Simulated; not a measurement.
# Sr2F2Cl2, r2SCAN: a self-consistent calculation at fixed positions

Program: an electronic-structure code (development build), plane waves with its own PAW datasets. The cell is disordered. It was generated, and needn't be a real material.

## Input

Lengths are in Å, energies in eV and positions fractional. Keys for the starting density, mixing and convergence are left out.

```yaml
crystal:
  lattice:
    - [4.46841, -0.040368, -0.271098]
    - [-0.262196, 5.106127, 0.167372]
    - [0.18315, -0.174355, 5.902669]
  atoms:
    - { symbol: Sr, position: [0.862069, 0.243789, 0.642109] }
    - { symbol: Sr, position: [0.801095, 0.671708, 0.153071] }
    - { symbol: F, position: [0.268344, 0.392978, 0.236062] }
    - { symbol: F, position: [0.348118, 0.470336, 0.872229] }
    - { symbol: Cl, position: [0.330034, 0.947325, 0.4087] }
    - { symbol: Cl, position: [0.489861, 0.140047, 0.049945] }
kpoints:
  mp_grid: { grid: [4, 4, 3], shift: [0.5, 0.0, 0.5] }
magnetization:
  spin_polarized: false
scf:
  occupations: { method: fermi_dirac, width: 0.1193 }
  lower_state_search: "off"
hamiltonian:
  pseudopotentials: { kind: paw }
  xc: r2scan
basis:
  ecutwfc: 500
```

## Result

- Free energy: -10902.8534 eV per cell, -1817.1422 eV per atom (its zero depends on the PAW datasets)
- Energy extrapolated to zero smearing: -10902.8508 eV per cell
- Valence electrons: 48
- k-points at the start of the run: 24
- Spin: not polarised

Electrons near each atom are the smooth valence density's integral over a sphere (radii in Å: Sr 1.40, F 0.96, Cl 1.28). The spheres may overlap, only waves up to 11 Å⁻¹ are summed, and the values aren't ionic charges.

| Atom | Electrons |
|---|---|
| Sr 1 | 7.91 |
| Sr 2 | 7.97 |
| F 3 | 6.75 |
| F 4 | 6.72 |
| Cl 5 | 6.31 |
| Cl 6 | 6.43 |

Long-wave Fourier components of the smooth valence density, as the integral over the cell of the density times exp(-iG·r), in electrons:

| h k l | d, Å | Re | Im |
|---|---|---|---|
| 0 0 1 | 5.905 | 5.59 | -7.24 |
| 0 1 0 | 5.106 | -5.72 | -8.58 |
| 1 0 0 | 4.466 | -6.06 | -5.48 |
| 0 1 -1 | 3.863 | -12.8 | 1.16 |
| 0 1 1 | 3.862 | -1.60 | 0.46 |
| 1 0 -1 | 3.613 | -2.75 | -2.12 |
| 1 0 1 | 3.513 | -9.44 | 1.46 |
| 1 -1 0 | 3.470 | 2.26 | 2.13 |
| 1 1 0 | 3.263 | -4.90 | 5.25 |
| 1 -1 -1 | 3.022 | 13.4 | 2.78 |
| 1 -1 1 | 2.963 | 0.97 | -5.68 |
| 0 0 2 | 2.953 | -3.92 | -3.05 |
| 1 1 -1 | 2.882 | -6.57 | -1.64 |
| 1 1 1 | 2.830 | -3.40 | 21.5 |

This state isn't known to be the ground state.
